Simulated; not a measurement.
# Cr2MnF10, PBE: a self-consistent calculation at fixed positions

Program: an electronic-structure code (development build), plane waves with its own PAW datasets. The cell is a crystal's, with a point defect. It was generated, and needn't be a real material.

## Input

Lengths are in Å, energies in eV and positions fractional. Keys for the starting density, mixing and convergence are left out.

```yaml
crystal:
  lattice:
    - [4.633651, 3.239423, 0.020819]
    - [4.555188, -3.128968, 0.034121]
    - [3.250858, 0.053665, -6.626141]
  atoms:
    - { symbol: Cr, position: [0.979647, 0.995216, 0.999876] }
    - { symbol: Cr, position: [0.983459, 0.007163, 0.514363] }
    - { symbol: Mn, position: [0.525792, 0.497082, 0.236476] }
    - { symbol: F, position: [0.928309, 0.083043, 0.736012] }
    - { symbol: F, position: [0.096088, 0.934381, 0.206912] }
    - { symbol: F, position: [0.705815, 0.334528, 0.015474] }
    - { symbol: F, position: [0.700627, 0.3036, 0.457627] }
    - { symbol: F, position: [0.278188, 0.701594, 0.958635] }
    - { symbol: F, position: [0.298767, 0.725648, 0.553879] }
    - { symbol: F, position: [0.297301, 0.226677, 0.849523] }
    - { symbol: F, position: [0.80654, 0.714978, 0.616937] }
    - { symbol: F, position: [0.720084, 0.793595, 0.123926] }
    - { symbol: F, position: [0.222328, 0.283382, 0.358177] }
kpoints:
  mp_grid: { grid: [4, 4, 3], shift: [0.0, 0.0, 0.0] }
magnetization:
  spin_polarized: false
scf:
  occupations: { method: fermi_dirac }
  lower_state_search: "off"
hamiltonian:
  pseudopotentials: { kind: paw }
  xc: pbe
basis:
  ecutwfc: 420
```

## Result

- Free energy: -18733.2784 eV per cell, -1441.0214 eV per atom (its zero depends on the PAW datasets)
- Energy extrapolated to zero smearing: -18732.9326 eV per cell
- Valence electrons: 113
- k-points at the start of the run: 26
- Spin: not polarised

Electrons near each atom are the smooth valence density's integral over a sphere (radii in Å: Cr 1.40, Mn 1.40, F 0.96). The spheres may overlap, only waves up to 11 Å⁻¹ are summed, and the values aren't ionic charges.

| Atom | Electrons |
|---|---|
| Cr 1 | 14.12 |
| Cr 2 | 14.04 |
| Mn 3 | 14.11 |
| F 4 | 6.76 |
| F 5 | 6.72 |
| F 6 | 6.66 |
| F 7 | 6.67 |
| F 8 | 6.61 |
| F 9 | 6.59 |
| F 10 | 6.52 |
| F 11 | 6.56 |
| F 12 | 6.67 |
| F 13 | 6.62 |

Long-wave Fourier components of the smooth valence density, as its integral over the cell times exp(-iG·r), in electrons:

| h k l | d, Å | Re | Im |
|---|---|---|---|
| 0 0 1 | 6.645 | 2.27 | -10.3 |
| 1 0 0 | 5.095 | 14.9 | 3.30 |
| 0 1 0 | 4.997 | 13.4 | -0.35 |
| 1 0 1 | 4.707 | -1.54 | 12.9 |
| 0 1 1 | 4.609 | 1.62 | 14.7 |
| 1 1 1 | 4.497 | -0.67 | -8.13 |
| 1 1 0 | 4.136 | 44.6 | -0.31 |
| 1 0 -1 | 3.599 | -5.09 | -12.6 |
| 0 1 -1 | 3.574 | 1.53 | -9.83 |
| 1 1 2 | 3.415 | 18.8 | -2.94 |
| 0 0 2 | 3.323 | 15.7 | -6.85 |
| 1 0 2 | 3.210 | 33.7 | 0.44 |
| 1 -1 0 | 3.183 | 36.8 | -3.03 |
| 0 1 2 | 3.172 | 37.9 | -0.65 |

This state isn't known to be the ground state.
